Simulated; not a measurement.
# Tb2Ge2S8K2, r2SCAN: a self-consistent calculation at fixed positions

Program: an electronic-structure code (development build), plane waves with its own PAW datasets. The cell matches entry 8102887 of the Crystallography Open Database, at 0.971 times its volume per atom.

## Input

Lengths are in Å, energies in eV and positions fractional. Keys for the starting density, mixing and convergence are left out.

```yaml
crystal:
  lattice:
    - [6.4074387, 0.0, 0.0]
    - [0.0, 6.57972959, 0.0]
    - [-2.63734771, 0.0, 8.12077256]
  atoms:
    - { symbol: Tb, position: [0.22959, 0.13737, 0.55137] }
    - { symbol: Tb, position: [0.77041, 0.63737, 0.44863] }
    - { symbol: Ge, position: [0.2207, 0.6024, 0.32269] }
    - { symbol: Ge, position: [0.7793, 0.1024, 0.67731] }
    - { symbol: S, position: [0.0145, 0.872, 0.2949] }
    - { symbol: S, position: [0.9855, 0.372, 0.7051] }
    - { symbol: S, position: [0.0279, 0.8633, 0.7226] }
    - { symbol: S, position: [0.9721, 0.3633, 0.2774] }
    - { symbol: S, position: [0.5793, 0.101, 0.8377] }
    - { symbol: S, position: [0.4207, 0.601, 0.1623] }
    - { symbol: S, position: [0.5685, 0.0412, 0.4259] }
    - { symbol: S, position: [0.4315, 0.5412, 0.5741] }
    - { symbol: K, position: [0.2665, 0.117, 0.0638] }
    - { symbol: K, position: [0.7335, 0.617, 0.9362] }
kpoints:
  mp_grid: { grid: [3, 3, 3], shift: [0.5, 0.0, 0.5] }
magnetization:
  spin_polarized: false
scf:
  occupations: { method: gaussian, width: 0.0432 }
  lower_state_search: standard
hamiltonian:
  pseudopotentials: { kind: paw }
  xc: r2scan
basis:
  ecutwfc: 500
```

## Result

- Free energy: -38859.7278 eV per cell, -2775.6948 eV per atom (its zero depends on the PAW datasets)
- Energy extrapolated to zero smearing: -38859.7278 eV per cell
- Valence electrons: 132
- k-points at the start of the run: 10
- Spin: not polarised

Electrons near each atom are the smooth valence density's integral over a sphere (radii in Å: Tb 1.40, Ge 1.40, S 1.32, K 1.40). The spheres may overlap, only waves up to 11 Å⁻¹ are summed, and the values aren't ionic charges.

| Atom | Electrons |
|---|---|
| Tb 1 | 16.71 |
| Tb 2 | 16.71 |
| Ge 3 | 13.63 |
| Ge 4 | 13.63 |
| S 5 | 5.47 |
| S 6 | 5.47 |
| S 7 | 5.45 |
| S 8 | 5.45 |
| S 9 | 5.44 |
| S 10 | 5.44 |
| S 11 | 5.45 |
| S 12 | 5.45 |
| K 13 | 7.82 |
| K 14 | 7.82 |

Long-wave Fourier components of the smooth valence density, as its integral over the cell times exp(-iG·r), in electrons:

| h k l | d, Å | Re | Im |
|---|---|---|---|
| 0 0 1 | 8.121 | -38.4 | 0.00 |
| 1 0 0 | 6.094 | 9.03 | 0.00 |
| 1 0 -1 | 5.812 | 10.4 | 0.00 |
| 0 1 1 | 5.112 | 19.7 | 21.5 |
| 0 1 -1 | 5.112 | -19.7 | -21.5 |
| 1 1 0 | 4.471 | -12.3 | -5.39 |
| 1 -1 0 | 4.471 | 12.3 | -5.39 |
| 1 1 -1 | 4.356 | 6.58 | -2.15 |
| 1 -1 -1 | 4.356 | -6.58 | -2.15 |
| 1 0 1 | 4.281 | -24.2 | 0.00 |
| 0 0 2 | 4.060 | 4.63 | 0.00 |
| 1 0 -2 | 3.996 | -0.98 | 0.00 |
| 1 1 1 | 3.588 | 6.75 | 2.10 |
| 1 -1 1 | 3.588 | -6.75 | 2.10 |

This state isn't known to be the ground state.
